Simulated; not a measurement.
# C2NH4F, PBEsol: a self-consistent calculation at fixed positions

Program: an electronic-structure code (development build), plane waves with its own PAW datasets. The system is an isolated atom, molecule or cluster in a periodic box.

## Input

Lengths are in Å, energies in eV and positions fractional. Keys for the starting density, mixing and convergence are left out.

```yaml
crystal:
  lattice:
    - [13.492355, 0.0, 0.0]
    - [0.0, 14.227751, 0.0]
    - [0.0, 0.0, 11.975601]
  atoms:
    - { symbol: C, position: [0.452820091, 0.58547735, 0.453226555] }
    - { symbol: "N", position: [0.466575364, 0.498498548, 0.46908166] }
    - { symbol: C, position: [0.558110619, 0.450896333, 0.481849797] }
    - { symbol: H, position: [0.384847468, 0.616474142, 0.452764619] }
    - { symbol: H, position: [0.513786278, 0.635044307, 0.472936279] }
    - { symbol: H, position: [0.576514077, 0.449805927, 0.566410181] }
    - { symbol: H, position: [0.615152532, 0.493513578, 0.436544117] }
    - { symbol: F, position: [0.550702805, 0.364955693, 0.433589819] }
kpoints:
  mp_grid: { grid: [1, 1, 1], shift: [0.0, 0.0, 0.0] }
magnetization:
  spin_polarized: false
scf:
  occupations: { method: fermi_dirac }
  lower_state_search: "off"
hamiltonian:
  pseudopotentials: { kind: paw }
  xc: pbesol
basis:
  ecutwfc: 420
```

## Result

- Free energy: -1733.4815 eV per cell, -216.6852 eV per atom (its zero depends on the PAW datasets)
- Energy extrapolated to zero smearing: -1733.4815 eV per cell
- Valence electrons: 24
- k-points at the start of the run: 1
- Spin: not polarised

Electrons near each atom are the smooth valence density's integral over a sphere (radii in Å: C 1.06, N 1.02, H 0.66, F 0.96). The spheres may overlap, only waves up to 11 Å⁻¹ are summed, and the values aren't ionic charges.

| Atom | Electrons |
|---|---|
| C 1 | 4.85 |
| N 2 | 5.46 |
| C 3 | 5.12 |
| H 4 | 0.96 |
| H 5 | 0.85 |
| H 6 | 0.94 |
| H 7 | 0.85 |
| F 8 | 6.83 |

Long-wave Fourier components of the smooth valence density, as its integral over the cell times exp(-iG·r), in electrons:

| h k l | d, Å | Re | Im |
|---|---|---|---|
| 0 1 0 | 14.228 | -19.8 | -3.57 |
| 1 0 0 | 13.492 | -22.0 | 1.85 |
| 0 0 1 | 11.976 | -22.2 | -5.80 |
| 1 1 0 | 9.790 | 21.2 | 2.09 |
| 1 -1 0 | 9.790 | 15.1 | -4.65 |
| 0 1 1 | 9.162 | 17.1 | 7.61 |
| 0 1 -1 | 9.162 | 19.7 | -1.30 |
| 1 0 1 | 8.957 | 20.8 | 3.69 |
| 1 0 -1 | 8.957 | 20.0 | -6.97 |
| 1 1 1 | 7.580 | -18.6 | -6.85 |
| 1 1 -1 | 7.580 | -20.7 | 3.14 |
| 1 -1 1 | 7.580 | -15.6 | 0.93 |
| 1 -1 -1 | 7.580 | -12.6 | 7.29 |
| 0 2 0 | 7.114 | 10.0 | 4.58 |

This state isn't known to be the ground state.
